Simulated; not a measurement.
# Co4C2, r2SCAN: a self-consistent calculation at fixed positions

Program: an electronic-structure code (development build), plane waves with its own PAW datasets. The cell matches entry 1528415 of the Crystallography Open Database, at 1.046 times its volume per atom.

## Input

Lengths are in Å, energies in eV and positions fractional. Keys for the starting density, mixing and convergence are left out.

```yaml
crystal:
  lattice:
    - [2.940788, 0.0, 0.0]
    - [0.0, 4.513865, 0.0]
    - [0.0, 0.0, 4.436916]
  atoms:
    - { symbol: Co, position: [0.0, 0.347, 0.258] }
    - { symbol: Co, position: [0.5, 0.153, 0.758] }
    - { symbol: Co, position: [0.0, 0.653, 0.742] }
    - { symbol: Co, position: [0.5, 0.847, 0.242] }
    - { symbol: C, position: [0.0, 0.0, 0.0] }
    - { symbol: C, position: [0.5, 0.5, 0.5] }
kpoints:
  mp_grid: { grid: [6, 4, 4], shift: [0.5, 0.0, 0.0] }
magnetization:
  spin_polarized: false
scf:
  occupations: { method: fermi_dirac }
  lower_state_search: "off"
hamiltonian:
  pseudopotentials: { kind: paw }
  xc: r2scan
basis:
  ecutwfc: 500
```

## Result

- Free energy: -21027.5722 eV per cell, -3504.5954 eV per atom (its zero depends on the PAW datasets)
- Energy extrapolated to zero smearing: -21027.4737 eV per cell
- Valence electrons: 76
- k-points at the start of the run: 27
- Spin: not polarised

Electrons near each atom are the smooth valence density's integral over a sphere (radii in Å: Co 1.39, C 1.06). The spheres may overlap, only waves up to 11 Å⁻¹ are summed, and the values aren't ionic charges.

| Atom | Electrons |
|---|---|
| Co 1 | 17.26 |
| Co 2 | 17.26 |
| Co 3 | 17.26 |
| Co 4 | 17.26 |
| C 5 | 4.05 |
| C 6 | 4.05 |

Long-wave Fourier components of the smooth valence density, as its integral over the cell times exp(-iG·r), in electrons:

| h k l | d, Å | Re | Im |
|---|---|---|---|
| 0 1 1 | 3.164 | 6.35 | 0.00 |
| 0 1 -1 | 3.164 | 6.35 | 0.00 |
| 1 1 0 | 2.464 | -22.1 | 0.00 |
| 1 -1 0 | 2.464 | -22.1 | 0.00 |
| 1 0 1 | 2.451 | 1.30 | 0.00 |
| 1 0 -1 | 2.451 | 1.30 | 0.00 |
| 0 2 0 | 2.257 | -11.4 | 0.00 |
| 0 0 2 | 2.219 | -38.4 | 0.00 |
| 1 1 1 | 2.154 | -33.4 | 0.00 |
| 1 1 -1 | 2.154 | 33.4 | 0.00 |
| 1 -1 1 | 2.154 | 33.4 | 0.00 |
| 1 -1 -1 | 2.154 | -33.4 | 0.00 |
| 0 2 1 | 2.012 | 36.0 | 0.00 |
| 0 2 -1 | 2.012 | -36.0 | 0.00 |

This state isn't known to be the ground state.
